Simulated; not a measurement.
# Sn2LiCo2, LDA with spin-orbit coupling: a self-consistent calculation at fixed positions

Program: an electronic-structure code (development build), plane waves with its own PAW datasets. The cell is a known structure type with other elements put in, then strained and with its atoms displaced. It was generated, and needn't be a real material.

## Input

Lengths are in Å, energies in eV and positions fractional. Keys for the starting density, mixing and convergence are left out.

```yaml
crystal:
  lattice:
    - [0.070122, 3.990899, 0.066007]
    - [3.918636, 0.070122, 0.031601]
    - [1.955357, 1.949002, -4.81724]
  atoms:
    - { symbol: Sn, position: [0.38272, 0.36254, 0.251568] }
    - { symbol: Sn, position: [0.602849, 0.606754, 0.746076] }
    - { symbol: Li, position: [0.002385, 0.992516, 0.998649] }
    - { symbol: Co, position: [0.744146, 0.224743, 0.518483] }
    - { symbol: Co, position: [0.236241, 0.73601, 0.515825] }
kpoints:
  mp_grid: { grid: [5, 5, 4], shift: [0.0, 0.5, 0.0] }
magnetization:
  noncollinear: true
  spin_orbit: true
scf:
  occupations: { method: fermi_dirac }
hamiltonian:
  pseudopotentials: { kind: paw_fr }
  xc: lda
basis:
  ecutwfc: 420
```

## Result

- Free energy: -22089.1880 eV per cell, -4417.8376 eV per atom (its zero depends on the PAW datasets)
- Energy extrapolated to zero smearing: -22089.1404 eV per cell
- Valence electrons: 65
- k-points at the start of the run: 51
- Spin: spinor wavefunctions, with every site's spin moment under 0.01 μB

Electrons near each atom are the smooth valence density's integral over a sphere (radii in Å: Sn 1.40, Li 1.40, Co 1.39). The spheres may overlap, only waves up to 11 Å⁻¹ are summed, and the values aren't ionic charges.

| Atom | Electrons |
|---|---|
| Sn 1 | 12.90 |
| Sn 2 | 13.15 |
| Li 3 | 2.65 |
| Co 4 | 17.32 |
| Co 5 | 17.32 |

Long-wave Fourier components of the smooth valence density, as its integral over the cell times exp(-iG·r), in electrons:

| h k l | d, Å | Re | Im |
|---|---|---|---|
| 0 0 1 | 4.864 | -28.0 | 3.28 |
| 1 0 0 | 3.733 | -12.1 | -0.66 |
| 0 1 0 | 3.652 | -10.6 | -1.10 |
| 1 0 1 | 3.648 | -10.7 | -0.60 |
| 0 1 1 | 3.614 | -11.5 | -1.23 |
| 1 1 1 | 2.844 | -7.51 | 0.48 |
| 1 -1 0 | 2.746 | -7.28 | 0.61 |
| 1 0 -1 | 2.557 | 10.4 | 0.24 |
| 0 1 -1 | 2.516 | 10.3 | 0.70 |
| 1 1 0 | 2.493 | 25.5 | 4.43 |
| 0 1 2 | 2.479 | 12.0 | 1.19 |
| 1 0 2 | 2.476 | 13.2 | 0.51 |
| 0 0 2 | 2.432 | 10.1 | -4.93 |
| 1 1 2 | 2.419 | 21.9 | -0.91 |

This state isn't known to be the ground state.
